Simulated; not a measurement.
# SrI2Cs2Br4, PBE: a self-consistent calculation at fixed positions

Program: an electronic-structure code (development build), plane waves with its own PAW datasets. The cell is a known structure type with other elements put in, at an estimated volume. It was generated, and needn't be a real material.

## Input

Lengths are in Å, energies in eV and positions fractional. Keys for the starting density, mixing and convergence are left out.

```yaml
crystal:
  lattice:
    - [-4.295398, 4.295398, 4.596798]
    - [4.295398, -4.295398, 4.596798]
    - [4.295398, 4.295398, -4.596798]
  atoms:
    - { symbol: Sr, position: [0.0, 0.0, 0.0] }
    - { symbol: I, position: [0.34815, 0.34815, 0.0] }
    - { symbol: I, position: [0.65185, 0.65185, 0.0] }
    - { symbol: Cs, position: [0.75, 0.25, 0.5] }
    - { symbol: Cs, position: [0.25, 0.75, 0.5] }
    - { symbol: Br, position: [0.20356, 0.20356, 0.40712] }
    - { symbol: Br, position: [0.20356, 0.79644, 0.0] }
    - { symbol: Br, position: [0.79644, 0.79644, 0.59288] }
    - { symbol: Br, position: [0.79644, 0.20356, 0.0] }
kpoints:
  mp_grid: { grid: [3, 3, 3], shift: [0.0, 0.0, 0.0] }
magnetization:
  spin_polarized: false
scf:
  occupations: { method: gaussian, width: 0.114 }
  lower_state_search: "off"
hamiltonian:
  pseudopotentials: { kind: paw }
  xc: pbe
basis:
  ecutwfc: 420
```

## Result

- Free energy: -41052.4620 eV per cell, -4561.3847 eV per atom (its zero depends on the PAW datasets)
- Energy extrapolated to zero smearing: -41052.4413 eV per cell
- Valence electrons: 90
- k-points at the start of the run: 6
- Spin: not polarised

Electrons near each atom are the smooth valence density's integral over a sphere (radii in Å: Sr 1.40, I 1.40, Cs 1.40, Br 1.40). The spheres may overlap, only waves up to 11 Å⁻¹ are summed, and the values aren't ionic charges.

| Atom | Electrons |
|---|---|
| Sr 1 | 8.65 |
| I 2 | 15.02 |
| I 3 | 15.02 |
| Cs 4 | 6.67 |
| Cs 5 | 6.67 |
| Br 6 | 6.21 |
| Br 7 | 6.21 |
| Br 8 | 6.21 |
| Br 9 | 6.21 |

Long-wave Fourier components of the smooth valence density, as its integral over the cell times exp(-iG·r), in electrons:

| h k l | d, Å | Re | Im |
|---|---|---|---|
| 0 1 0 | 6.277 | -2.38 | 0.00 |
| 0 1 -1 | 6.277 | -2.38 | 0.00 |
| 1 0 0 | 6.277 | -2.38 | 0.00 |
| 1 0 -1 | 6.277 | -2.38 | 0.00 |
| 0 0 1 | 6.075 | 26.0 | 0.00 |
| 1 -1 0 | 6.075 | 26.0 | 0.00 |
| 1 1 -1 | 4.597 | 7.02 | 0.00 |
| 1 -1 1 | 4.295 | 26.5 | 0.00 |
| 1 -1 -1 | 4.295 | 26.5 | 0.00 |
| 0 2 -1 | 3.666 | 7.69 | 0.00 |
| 1 1 0 | 3.666 | 7.69 | 0.00 |
| 1 1 -2 | 3.666 | 7.69 | 0.00 |
| 2 0 -1 | 3.666 | 7.69 | 0.00 |
| 0 1 1 | 3.545 | -11.3 | 0.00 |

This state isn't known to be the ground state.
